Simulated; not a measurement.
# Rh6O2, r2SCANh: a self-consistent calculation at fixed positions

Program: an electronic-structure code (development build), plane waves with its own PAW datasets. The cell is a known structure type with other elements put in, at an estimated volume. It was generated, and needn't be a real material.

## Input

Lengths are in Å, energies in eV and positions fractional. Keys for the starting density, mixing and convergence are left out.

```yaml
crystal:
  lattice:
    - [0.0, 5.434217, 0.0]
    - [4.735815, -2.717109, 0.0]
    - [-1.475309, 2.717109, -4.539145]
  atoms:
    - { symbol: Rh, position: [0.7369, 0.0, 0.0] }
    - { symbol: Rh, position: [0.2631, 0.0, 0.0] }
    - { symbol: Rh, position: [0.30765, 0.1744, 0.5591] }
    - { symbol: Rh, position: [0.69235, 0.8256, 0.4409] }
    - { symbol: Rh, position: [0.17873, 0.55276, 0.1953] }
    - { symbol: Rh, position: [0.82127, 0.44724, 0.8047] }
    - { symbol: O, position: [0.34131, 0.91264, 0.23002] }
    - { symbol: O, position: [0.65869, 0.08736, 0.76998] }
kpoints:
  mp_grid: { grid: [3, 3, 2], shift: [0, 0, 0] }
magnetization:
  spin_polarized: false
scf:
  occupations: { method: fermi_dirac }
hamiltonian:
  pseudopotentials: { kind: paw }
  xc: r2scanh
basis:
  ecutwfc: 500
```

## Result

The hybrid ran on the mesh above. Its free energy and density were then corrected to a 4×4×4 mesh, by adding the change that an r2SCAN run showed between the two meshes.

- Free energy: -39611.3614 eV per cell, -4951.4202 eV per atom (its zero depends on the PAW datasets)
- Valence electrons: 114
- k-points at the start of the run: 10
- Spin: not polarised

Electrons near each atom are the smooth valence density's integral over a sphere (radii in Å: Rh 1.40, O 0.95). The spheres may overlap, only waves up to 11 Å⁻¹ are summed, and the values aren't ionic charges.

| Atom | Electrons |
|---|---|
| Rh 1 | 17.03 |
| Rh 2 | 17.03 |
| Rh 3 | 16.84 |
| Rh 4 | 16.84 |
| Rh 5 | 16.85 |
| Rh 6 | 16.85 |
| O 7 | 6.41 |
| O 8 | 6.41 |

Long-wave Fourier components of the smooth valence density, as its integral over the cell times exp(-iG·r), in electrons:

| h k l | d, Å | Re | Im |
|---|---|---|---|
| 0 0 1 | 4.539 | 12.3 | 0.00 |
| 0 1 0 | 4.504 | 22.5 | 0.00 |
| 1 0 0 | 4.439 | -5.51 | 0.00 |
| 1 -1 1 | 4.439 | -5.51 | 0.00 |
| 1 0 1 | 3.896 | -11.6 | 0.00 |
| 1 -1 0 | 3.896 | -11.6 | 0.00 |
| 0 1 -1 | 3.846 | -13.5 | 0.00 |
| 0 1 1 | 2.794 | 22.6 | 0.00 |
| 1 0 -1 | 2.745 | 23.9 | 0.00 |
| 1 -1 2 | 2.745 | 23.9 | 0.00 |
| 1 1 0 | 2.729 | -23.5 | 0.00 |
| 1 -2 1 | 2.729 | -23.5 | 0.00 |
| 2 -1 1 | 2.717 | 27.5 | 0.00 |
| 1 0 2 | 2.370 | -29.6 | 0.00 |

This state isn't known to be the ground state.
